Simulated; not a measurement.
# CeB6, PBE +U: a self-consistent calculation at fixed positions

Program: an electronic-structure code (development build), plane waves with its own PAW datasets. The cell matches entry 5910033 of the Crystallography Open Database, at 1.042 times its volume per atom.

## Input

Lengths are in Å, energies in eV and positions fractional. Keys for the starting density, mixing and convergence are left out.

```yaml
crystal:
  lattice:
    - [4.18643743, 0.0, 0.0]
    - [0.0, 4.18643743, 0.0]
    - [0.0, 0.0, 4.18643743]
  atoms:
    - { symbol: Ce, position: [0.0, 0.0, 0.0], spin: 1.0 }
    - { symbol: B, position: [0.5, 0.5, 0.207], spin: 0.0 }
    - { symbol: B, position: [0.5, 0.5, 0.793], spin: 0.0 }
    - { symbol: B, position: [0.207, 0.5, 0.5], spin: 0.0 }
    - { symbol: B, position: [0.793, 0.5, 0.5], spin: 0.0 }
    - { symbol: B, position: [0.5, 0.207, 0.5], spin: 0.0 }
    - { symbol: B, position: [0.5, 0.793, 0.5], spin: 0.0 }
kpoints:
  mp_grid: { grid: [4, 4, 4], shift: [0.0, 0.0, 0.0] }
magnetization:
  spin_polarized: true
scf:
  occupations: { method: gaussian, width: 0.0962 }
hamiltonian:
  pseudopotentials: { kind: paw }
  xc: pbe
  hubbard:
    projectors: atomic
    sites: [{ species: Ce, l: f, u: 7.89, j: 0.96 }]
basis:
  ecutwfc: 420
```

## Result

- Free energy: -7513.2969 eV per cell, -1073.3281 eV per atom (its zero depends on the PAW datasets)
- Energy extrapolated to zero smearing: -7513.2942 eV per cell
- Valence electrons: 30
- k-points at the start of the run: 36 (the crystal's symmetry wasn't imposed)
- Spin: collinear
- Total spin moment of the cell: about 1.0 μB

Electrons near each atom are the smooth valence density's integral over a sphere (radii in Å: Ce 1.40, B 1.15). The spheres may overlap, only waves up to 11 Å⁻¹ are summed, and the values aren't ionic charges. The spin moments are the program's own, from other spheres that don't overlap.

| Atom | Electrons | Spin moment, μB |
|---|---|---|
| Ce 1 | 9.21 | 1.00 |
| B 2 | 3.59 | 0.00 |
| B 3 | 3.59 | 0.00 |
| B 4 | 3.59 | 0.00 |
| B 5 | 3.59 | 0.00 |
| B 6 | 3.59 | 0.00 |
| B 7 | 3.59 | 0.00 |

Eigenvalues of the Hubbard occupation matrices (spin up; spin down):

- Ce 1 4f: 0.01 0.01 0.01 0.01 0.01 0.02 1.00; 0.01 0.01 0.01 0.01 0.01 0.01 0.02

Long-wave Fourier components of the smooth valence density, as its integral over the cell times exp(-iG·r), in electrons:

| h k l | d, Å | Re | Im |
|---|---|---|---|
| 0 0 1 | 4.186 | -0.15 | 0.00 |
| 0 1 0 | 4.186 | -0.15 | 0.00 |
| 1 0 0 | 4.186 | -0.15 | 0.00 |
| 0 1 1 | 2.960 | 5.71 | 0.00 |
| 0 1 -1 | 2.960 | 5.71 | 0.00 |
| 1 0 1 | 2.960 | 5.71 | 0.00 |
| 1 0 -1 | 2.960 | 5.71 | 0.00 |
| 1 1 0 | 2.960 | 5.71 | 0.00 |
| 1 -1 0 | 2.960 | 5.72 | 0.00 |
| 1 1 1 | 2.417 | 4.46 | 0.00 |
| 1 1 -1 | 2.417 | 4.46 | 0.00 |
| 1 -1 1 | 2.417 | 4.45 | 0.00 |
| 1 -1 -1 | 2.417 | 4.45 | 0.00 |
| 0 0 2 | 2.093 | 3.34 | 0.00 |

This state isn't known to be the ground state. An open f shell has many self-consistent states, and a run often ends in a higher one.
